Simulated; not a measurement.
# Ga2Pt2Mn2, PBE: a self-consistent calculation at fixed positions

Program: an electronic-structure code (development build), plane waves with its own PAW datasets. The cell matches entry 1523336 of the Crystallography Open Database, at 1.027 times its volume per atom.

## Input

Lengths are in Å, energies in eV and positions fractional. Keys for the starting density, mixing and convergence are left out.

```yaml
crystal:
  lattice:
    - [4.366746, 0.0, 0.0]
    - [-2.183373, 3.781715, 0.0]
    - [0.0, 0.0, 5.625919]
  atoms:
    - { symbol: Ga, position: [0.3333, 0.6667, 0.75] }
    - { symbol: Ga, position: [0.6666, 0.3333, 0.25] }
    - { symbol: Pt, position: [0.3333, 0.6667, 0.25] }
    - { symbol: Pt, position: [0.6666, 0.3333, 0.75] }
    - { symbol: Mn, position: [0.0, 0.0, 0.0] }
    - { symbol: Mn, position: [0.0, 0.0, 0.5] }
kpoints:
  mp_grid: { grid: [5, 5, 3], shift: [0.0, 0.0, 0.0] }
magnetization:
  spin_polarized: false
scf:
  occupations: { method: fermi_dirac }
  lower_state_search: "off"
hamiltonian:
  pseudopotentials: { kind: paw }
  xc: pbe
basis:
  ecutwfc: 420
```

## Result

- Free energy: -40409.8631 eV per cell, -6734.9772 eV per atom (its zero depends on the PAW datasets)
- Energy extrapolated to zero smearing: -40409.6378 eV per cell
- Valence electrons: 92
- k-points at the start of the run: 18
- Spin: not polarised

Electrons near each atom are the smooth valence density's integral over a sphere (radii in Å: Ga 1.40, Pt 1.40, Mn 1.40). The spheres may overlap, only waves up to 11 Å⁻¹ are summed, and the values aren't ionic charges.

| Atom | Electrons |
|---|---|
| Ga 1 | 12.31 |
| Ga 2 | 12.31 |
| Pt 3 | 17.00 |
| Pt 4 | 17.00 |
| Mn 5 | 14.18 |
| Mn 6 | 14.18 |

Long-wave Fourier components of the smooth valence density, as its integral over the cell times exp(-iG·r), in electrons:

| h k l | d, Å | Re | Im |
|---|---|---|---|
| 0 1 0 | 3.782 | 0.38 | 0.00 |
| 1 0 0 | 3.782 | 0.37 | -0.01 |
| 1 -1 0 | 3.782 | 0.37 | -0.01 |
| 0 1 1 | 3.139 | 3.48 | 0.00 |
| 0 1 -1 | 3.139 | -3.48 | 0.00 |
| 1 0 1 | 3.139 | -3.48 | 0.00 |
| 1 0 -1 | 3.139 | 3.48 | 0.00 |
| 1 -1 1 | 3.139 | 3.48 | 0.00 |
| 1 -1 -1 | 3.139 | -3.48 | 0.00 |
| 0 0 2 | 2.813 | -18.0 | 0.00 |
| 0 1 2 | 2.257 | 32.0 | 0.00 |
| 0 1 -2 | 2.257 | 32.0 | 0.00 |
| 1 0 2 | 2.257 | 32.0 | 0.00 |
| 1 0 -2 | 2.257 | 32.0 | 0.00 |

This state isn't known to be the ground state.
